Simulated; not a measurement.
# Cl12Ge2Fe2, LDA: a self-consistent calculation at fixed positions

Program: an electronic-structure code (development build), plane waves with its own PAW datasets. The cell is a known structure type with other elements put in, then strained and with its atoms displaced. It was generated, and needn't be a real material.

## Input

Lengths are in Å, energies in eV and positions fractional. Keys for the starting density, mixing and convergence are left out.

```yaml
crystal:
  lattice:
    - [3.085813, 5.447799, 0.019715]
    - [-3.123079, 5.469315, -0.010518]
    - [0.056761, 0.009969, 11.828763]
  atoms:
    - { symbol: Cl, position: [0.334499, 0.974097, 0.633448] }
    - { symbol: Cl, position: [0.681359, 0.336908, 0.62663] }
    - { symbol: Cl, position: [0.974895, 0.685163, 0.636544] }
    - { symbol: Cl, position: [0.687479, 0.971616, 0.869945] }
    - { symbol: Cl, position: [0.967255, 0.338439, 0.867972] }
    - { symbol: Cl, position: [0.343288, 0.675707, 0.866616] }
    - { symbol: Cl, position: [0.680935, 0.00126, 0.366569] }
    - { symbol: Cl, position: [0.301252, 0.667186, 0.369562] }
    - { symbol: Cl, position: [0.009984, 0.309742, 0.374051] }
    - { symbol: Cl, position: [0.308859, 0.034464, 0.133413] }
    - { symbol: Cl, position: [0.045605, 0.641514, 0.129007] }
    - { symbol: Cl, position: [0.653005, 0.311824, 0.128201] }
    - { symbol: Ge, position: [0.667285, 0.658254, 0.746858] }
    - { symbol: Ge, position: [0.324815, 0.339194, 0.244925] }
    - { symbol: Fe, position: [0.985989, 0.000432, 0.753394] }
    - { symbol: Fe, position: [0.996026, 0.983151, 0.250949] }
kpoints:
  mp_grid: { grid: [4, 4, 2], shift: [0.0, 0.5, 0.0] }
magnetization:
  spin_polarized: false
scf:
  occupations: { method: fermi_dirac }
  lower_state_search: "off"
hamiltonian:
  pseudopotentials: { kind: paw }
  xc: lda
basis:
  ecutwfc: 420
```

## Result

- Free energy: -29808.3667 eV per cell, -1863.0229 eV per atom (its zero depends on the PAW datasets)
- Energy extrapolated to zero smearing: -29808.2498 eV per cell
- Valence electrons: 144
- k-points at the start of the run: 16
- Spin: not polarised

Electrons near each atom are the smooth valence density's integral over a sphere (radii in Å: Cl 1.28, Ge 1.40, Fe 1.40). The spheres may overlap, only waves up to 11 Å⁻¹ are summed, and the values aren't ionic charges.

| Atom | Electrons |
|---|---|
| Cl 1 | 6.10 |
| Cl 2 | 6.09 |
| Cl 3 | 6.11 |
| Cl 4 | 6.11 |
| Cl 5 | 6.11 |
| Cl 6 | 6.10 |
| Cl 7 | 6.09 |
| Cl 8 | 6.10 |
| Cl 9 | 6.06 |
| Cl 10 | 6.12 |
| Cl 11 | 6.15 |
| Cl 12 | 6.11 |
| Ge 13 | 12.81 |
| Ge 14 | 12.83 |
| Fe 15 | 15.28 |
| Fe 16 | 15.31 |

Long-wave Fourier components of the smooth valence density, as its integral over the cell times exp(-iG·r), in electrons:

| h k l | d, Å | Re | Im |
|---|---|---|---|
| 0 0 1 | 11.828 | 0.40 | 0.33 |
| 0 0 2 | 5.914 | -58.6 | -0.38 |
| 1 1 0 | 5.458 | 18.5 | 3.14 |
| 0 1 0 | 5.413 | 16.2 | 1.37 |
| 1 0 0 | 5.381 | 18.9 | 1.32 |
| 1 1 1 | 4.960 | 24.3 | 2.07 |
| 1 1 -1 | 4.953 | -25.0 | 0.50 |
| 0 1 -1 | 4.936 | 21.1 | -0.92 |
| 1 0 1 | 4.915 | -25.8 | -2.10 |
| 0 1 1 | 4.908 | -22.3 | -1.70 |
| 1 0 -1 | 4.881 | 24.2 | -0.14 |
| 1 1 2 | 4.015 | -14.0 | -0.92 |
| 0 1 -2 | 4.008 | -13.0 | -3.96 |
| 1 1 -2 | 4.008 | -15.4 | -4.40 |

This state isn't known to be the ground state.
